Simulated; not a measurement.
# TmF3Rb, PBE +U: a self-consistent calculation at fixed positions

Program: an electronic-structure code (development build), plane waves with its own PAW datasets. The cell is a known structure type with other elements put in, at an estimated volume. It was generated, and needn't be a real material.

## Input

Lengths are in Å, energies in eV and positions fractional. Keys for the starting density, mixing and convergence are left out.

```yaml
crystal:
  lattice:
    - [4.60206424, 0.0, 0.0]
    - [0.0, 4.60206424, 0.0]
    - [0.0, 0.0, 4.60206424]
  atoms:
    - { symbol: Tm, position: [0.0, 0.0, 0.0], spin: 1.0 }
    - { symbol: F, position: [0.5, 0.0, 0.0] }
    - { symbol: F, position: [0.0, 0.5, 0.0] }
    - { symbol: F, position: [0.0, 0.0, 0.5] }
    - { symbol: Rb, position: [0.5, 0.5, 0.5] }
kpoints:
  mp_grid: { grid: [4, 4, 4], shift: [0.0, 0.0, 0.0] }
magnetization:
  spin_polarized: true
scf:
  occupations: { method: fermi_dirac }
hamiltonian:
  pseudopotentials: { kind: paw }
  xc: pbe
  hubbard:
    projectors: all-electron-ortho-atomic
    sites: [{ species: Tm, l: f, u_eff: 2.29 }]
basis:
  ecutwfc: 420
```

## Result

- Free energy: -18611.9410 eV per cell, -3722.3882 eV per atom (its zero depends on the PAW datasets)
- Energy extrapolated to zero smearing: -18611.9144 eV per cell
- Valence electrons: 53
- k-points at the start of the run: 36 (the crystal's symmetry wasn't imposed)
- Spin: collinear
- Total spin moment of the cell: about 1.1 μB

Electrons near each atom are the smooth valence density's integral over a sphere (radii in Å: Tm 1.40, F 0.96, Rb 1.40). The spheres may overlap, only waves up to 11 Å⁻¹ are summed, and the values aren't ionic charges. The spin moments are the program's own, from other spheres that don't overlap.

| Atom | Electrons | Spin moment, μB |
|---|---|---|
| Tm 1 | 20.95 | 1.12 |
| F 2 | 6.70 | 0.00 |
| F 3 | 6.70 | 0.00 |
| F 4 | 6.70 | 0.00 |
| Rb 5 | 7.45 | 0.00 |

Eigenvalues of the Hubbard occupation matrices (spin up; spin down):

- Tm 1 4f: 1.00 1.00 1.00 1.00 1.00 1.00 1.00; 0.01 0.88 0.99 0.99 1.00 1.00 1.00

Long-wave Fourier components of the smooth valence density, as its integral over the cell times exp(-iG·r), in electrons:

| h k l | d, Å | Re | Im |
|---|---|---|---|
| 0 0 1 | 4.602 | 19.3 | 0.00 |
| 0 1 0 | 4.602 | 19.3 | 0.00 |
| 1 0 0 | 4.602 | 19.3 | 0.00 |
| 0 1 1 | 3.254 | 15.4 | 0.00 |
| 0 1 -1 | 3.254 | 15.4 | 0.00 |
| 1 0 1 | 3.254 | 15.4 | 0.00 |
| 1 0 -1 | 3.254 | 15.4 | 0.00 |
| 1 1 0 | 3.254 | 15.4 | 0.00 |
| 1 -1 0 | 3.254 | 15.4 | 0.00 |
| 1 1 1 | 2.657 | -4.12 | 0.00 |
| 1 1 -1 | 2.657 | -4.11 | 0.00 |
| 1 -1 1 | 2.657 | -4.12 | 0.00 |
| 1 -1 -1 | 2.657 | -4.11 | 0.00 |
| 0 0 2 | 2.301 | 29.8 | 0.00 |

This state isn't known to be the ground state. An open f shell has many self-consistent states, and a run often ends in a higher one.
